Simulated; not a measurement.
# Sr2N4H8, PBE: a self-consistent calculation at fixed positions

Program: an electronic-structure code (development build), plane waves with its own PAW datasets. The cell is a slab in vacuum. It was generated, and needn't be a real material.

## Input

Lengths are in Å, energies in eV and positions fractional. Keys for the starting density, mixing and convergence are left out.

```yaml
crystal:
  lattice:
    - [5.621376, 0.0, 0.0]
    - [2.791644, 6.284389, 0.0]
    - [0.0, 0.0, 14.395444]
  atoms:
    - { symbol: Sr, position: [0.012202, 0.971578, 0.014281] }
    - { symbol: Sr, position: [0.913843, 0.182034, 0.286153] }
    - { symbol: "N", position: [0.402748, 0.191167, 0.283541] }
    - { symbol: "N", position: [0.098622, 0.797528, 0.201482] }
    - { symbol: "N", position: [0.512134, 0.971835, 0.015265] }
    - { symbol: "N", position: [0.817619, 0.36268, 0.103978] }
    - { symbol: H, position: [0.923936, 0.463258, 0.128594] }
    - { symbol: H, position: [0.51307, 0.992285, 0.09389] }
    - { symbol: H, position: [0.613067, 0.450708, 0.127674] }
    - { symbol: H, position: [0.640494, 0.724119, 0.335585] }
    - { symbol: H, position: [0.998779, 0.695716, 0.178165] }
    - { symbol: H, position: [0.488619, 0.036607, 0.325766] }
    - { symbol: H, position: [0.313484, 0.692715, 0.176624] }
    - { symbol: H, position: [0.414075, 0.170663, 0.205956] }
kpoints:
  mp_grid: { grid: [4, 3, 1], shift: [0.5, 0.0, 0.0] }
magnetization:
  spin_polarized: false
scf:
  occupations: { method: fermi_dirac }
  lower_state_search: "off"
hamiltonian:
  pseudopotentials: { kind: paw }
  xc: pbe
basis:
  ecutwfc: 420
```

## Result

- Free energy: -8749.5925 eV per cell, -624.9709 eV per atom (its zero depends on the PAW datasets)
- Energy extrapolated to zero smearing: -8749.4219 eV per cell
- Valence electrons: 48
- k-points at the start of the run: 6
- Spin: not polarised

Electrons near each atom are the smooth valence density's integral over a sphere (radii in Å: Sr 1.40, N 1.02, H 0.66). The spheres may overlap, only waves up to 11 Å⁻¹ are summed, and the values aren't ionic charges.

| Atom | Electrons |
|---|---|
| Sr 1 | 7.93 |
| Sr 2 | 7.93 |
| N 3 | 4.92 |
| N 4 | 4.88 |
| N 5 | 4.61 |
| N 6 | 4.93 |
| H 7 | 0.78 |
| H 8 | 0.79 |
| H 9 | 0.81 |
| H 10 | 0.49 |
| H 11 | 0.82 |
| H 12 | 0.76 |
| H 13 | 0.73 |
| H 14 | 0.79 |

Long-wave Fourier components of the smooth valence density, as its integral over the cell times exp(-iG·r), in electrons:

| h k l | d, Å | Re | Im |
|---|---|---|---|
| 0 0 1 | 14.395 | 19.0 | -29.7 |
| 0 0 2 | 7.198 | -4.22 | -7.12 |
| 0 1 0 | 6.284 | 15.3 | -7.16 |
| 0 1 1 | 5.760 | 0.66 | -2.31 |
| 0 1 -1 | 5.760 | 15.8 | 7.84 |
| 1 0 0 | 5.137 | 8.04 | 2.88 |
| 1 1 0 | 5.126 | 7.75 | -2.91 |
| 1 0 1 | 4.838 | 5.52 | -3.20 |
| 1 0 -1 | 4.838 | 3.46 | 7.48 |
| 1 1 1 | 4.829 | 3.42 | -6.91 |
| 1 1 -1 | 4.829 | 5.80 | 3.17 |
| 0 0 3 | 4.798 | 11.3 | 3.68 |
| 0 1 2 | 4.734 | 8.65 | 9.53 |
| 0 1 -2 | 4.734 | 1.40 | 3.26 |

This state isn't known to be the ground state.
